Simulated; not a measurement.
# Na4S8Co2, r2SCAN: a self-consistent calculation at fixed positions

Program: an electronic-structure code (development build), plane waves with its own PAW datasets. The cell is a known structure type with other elements put in, at an estimated volume. It was generated, and needn't be a real material.

## Input

Lengths are in Å, energies in eV and positions fractional. Keys for the starting density, mixing and convergence are left out.

```yaml
crystal:
  lattice:
    - [3.44799837, 5.44139065, 0.0]
    - [3.44799837, -5.44139065, 0.0]
    - [0.0, 0.0, -8.40530413]
  atoms:
    - { symbol: Na, position: [0.1882, 0.8118, 0.75] }
    - { symbol: Na, position: [0.8118, 0.1882, 0.25] }
    - { symbol: S, position: [0.72758, 0.81244, 0.75] }
    - { symbol: S, position: [0.27242, 0.18756, 0.25] }
    - { symbol: S, position: [0.81244, 0.72758, 0.25] }
    - { symbol: S, position: [0.18756, 0.27242, 0.75] }
    - { symbol: S, position: [0.24929, 0.75071, 0.43598] }
    - { symbol: S, position: [0.75071, 0.24929, 0.93598] }
    - { symbol: S, position: [0.75071, 0.24929, 0.56402] }
    - { symbol: S, position: [0.24929, 0.75071, 0.06402] }
    - { symbol: Na, position: [0.5, 0.5, 0.0] }
    - { symbol: Na, position: [0.5, 0.5, 0.5] }
    - { symbol: Co, position: [0.85361, 0.14639, 0.75] }
    - { symbol: Co, position: [0.14639, 0.85361, 0.25] }
kpoints:
  mp_grid: { grid: [3, 3, 2], shift: [0.0, 0.0, 0.5] }
magnetization:
  spin_polarized: false
scf:
  occupations: { method: fermi_dirac }
  lower_state_search: "off"
hamiltonian:
  pseudopotentials: { kind: paw }
  xc: r2scan
basis:
  ecutwfc: 500
```

## Result

- Free energy: -23468.7353 eV per cell, -1676.3382 eV per atom (its zero depends on the PAW datasets)
- Energy extrapolated to zero smearing: -23468.5915 eV per cell
- Valence electrons: 118
- k-points at the start of the run: 4
- Spin: not polarised

Electrons near each atom are the smooth valence density's integral over a sphere (radii in Å: Na 1.40, S 1.32, Co 1.39). The spheres may overlap, only waves up to 11 Å⁻¹ are summed, and the values aren't ionic charges.

| Atom | Electrons |
|---|---|
| Na 1 | 8.22 |
| Na 2 | 8.22 |
| S 3 | 5.49 |
| S 4 | 5.49 |
| S 5 | 5.49 |
| S 6 | 5.49 |
| S 7 | 5.49 |
| S 8 | 5.49 |
| S 9 | 5.49 |
| S 10 | 5.49 |
| Na 11 | 8.31 |
| Na 12 | 8.31 |
| Co 13 | 18.39 |
| Co 14 | 18.39 |

Long-wave Fourier components of the smooth valence density, as its integral over the cell times exp(-iG·r), in electrons:

| h k l | d, Å | Re | Im |
|---|---|---|---|
| 0 1 0 | 5.825 | 11.2 | 0.00 |
| 1 0 0 | 5.825 | 11.2 | 0.00 |
| 1 -1 0 | 5.441 | -5.97 | 0.00 |
| 0 1 1 | 4.788 | 16.7 | 0.00 |
| 0 1 -1 | 4.788 | -16.7 | 0.00 |
| 1 0 1 | 4.788 | -16.7 | 0.00 |
| 1 0 -1 | 4.788 | 16.7 | 0.00 |
| 1 -1 1 | 4.568 | -26.2 | 0.00 |
| 1 -1 -1 | 4.568 | 26.2 | 0.00 |
| 0 0 2 | 4.203 | -33.2 | 0.00 |
| 1 1 0 | 3.448 | 54.8 | 0.00 |
| 0 1 2 | 3.408 | -36.7 | 0.00 |
| 0 1 -2 | 3.408 | -36.7 | 0.00 |
| 1 0 2 | 3.408 | -36.7 | 0.00 |

This state isn't known to be the ground state.
